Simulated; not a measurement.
# Be4Co4, PBE: a self-consistent calculation at fixed positions

Program: an electronic-structure code (development build), plane waves with its own PAW datasets. The cell is disordered. It was generated, and needn't be a real material.

## Input

Lengths are in Å, energies in eV and positions fractional. Keys for the starting density, mixing and convergence are left out.

```yaml
crystal:
  lattice:
    - [4.554957, 0.048038, -0.547158]
    - [-0.343271, 3.929206, -0.635848]
    - [-0.065128, -0.557744, 4.139882]
  atoms:
    - { symbol: Be, position: [0.138237, 0.520354, 0.288566] }
    - { symbol: Be, position: [0.303188, 0.735787, 0.755453] }
    - { symbol: Be, position: [0.325852, 0.237368, 0.936186] }
    - { symbol: Be, position: [0.03821, 0.156713, 0.535737] }
    - { symbol: Co, position: [0.564955, 0.708707, 0.248963] }
    - { symbol: Co, position: [0.886177, 0.594861, 0.860121] }
    - { symbol: Co, position: [0.480946, 0.280085, 0.497482] }
    - { symbol: Co, position: [0.766064, 0.152806, 0.078802] }
kpoints:
  mp_grid: { grid: [4, 5, 5], shift: [0.0, 0.0, 0.5] }
magnetization:
  spin_polarized: false
scf:
  occupations: { method: fermi_dirac }
  lower_state_search: "off"
hamiltonian:
  pseudopotentials: { kind: paw }
  xc: pbe
basis:
  ecutwfc: 420
```

## Result

- Free energy: -20872.8816 eV per cell, -2609.1102 eV per atom (its zero depends on the PAW datasets)
- Energy extrapolated to zero smearing: -20872.7387 eV per cell
- Valence electrons: 76
- k-points at the start of the run: 51
- Spin: not polarised

Electrons near each atom are the smooth valence density's integral over a sphere (radii in Å: Be 1.31, Co 1.39). The spheres may overlap, only waves up to 11 Å⁻¹ are summed, and the values aren't ionic charges.

| Atom | Electrons |
|---|---|
| Be 1 | 2.97 |
| Be 2 | 2.65 |
| Be 3 | 2.96 |
| Be 4 | 2.62 |
| Co 5 | 17.29 |
| Co 6 | 17.24 |
| Co 7 | 17.47 |
| Co 8 | 17.36 |

Long-wave Fourier components of the smooth valence density, as its integral over the cell times exp(-iG·r), in electrons:

| h k l | d, Å | Re | Im |
|---|---|---|---|
| 1 0 0 | 4.523 | -14.6 | 24.9 |
| 0 0 1 | 3.951 | 7.20 | -9.58 |
| 0 1 0 | 3.807 | -10.3 | -4.61 |
| 0 1 -1 | 3.272 | 0.51 | 15.9 |
| 1 0 -1 | 3.240 | 14.0 | -0.27 |
| 1 -1 0 | 3.068 | -1.20 | -5.24 |
| 1 1 0 | 2.779 | -2.52 | 4.62 |
| 1 0 1 | 2.767 | 22.7 | 34.1 |
| 1 1 -1 | 2.710 | 7.52 | 4.54 |
| 1 -1 1 | 2.596 | 8.30 | 4.81 |
| 0 1 1 | 2.406 | 3.07 | 0.07 |
| 1 -1 -1 | 2.280 | -31.5 | 14.2 |
| 2 0 0 | 2.262 | 8.44 | 7.44 |
| 2 0 -1 | 2.112 | -3.35 | 7.12 |

This state isn't known to be the ground state.
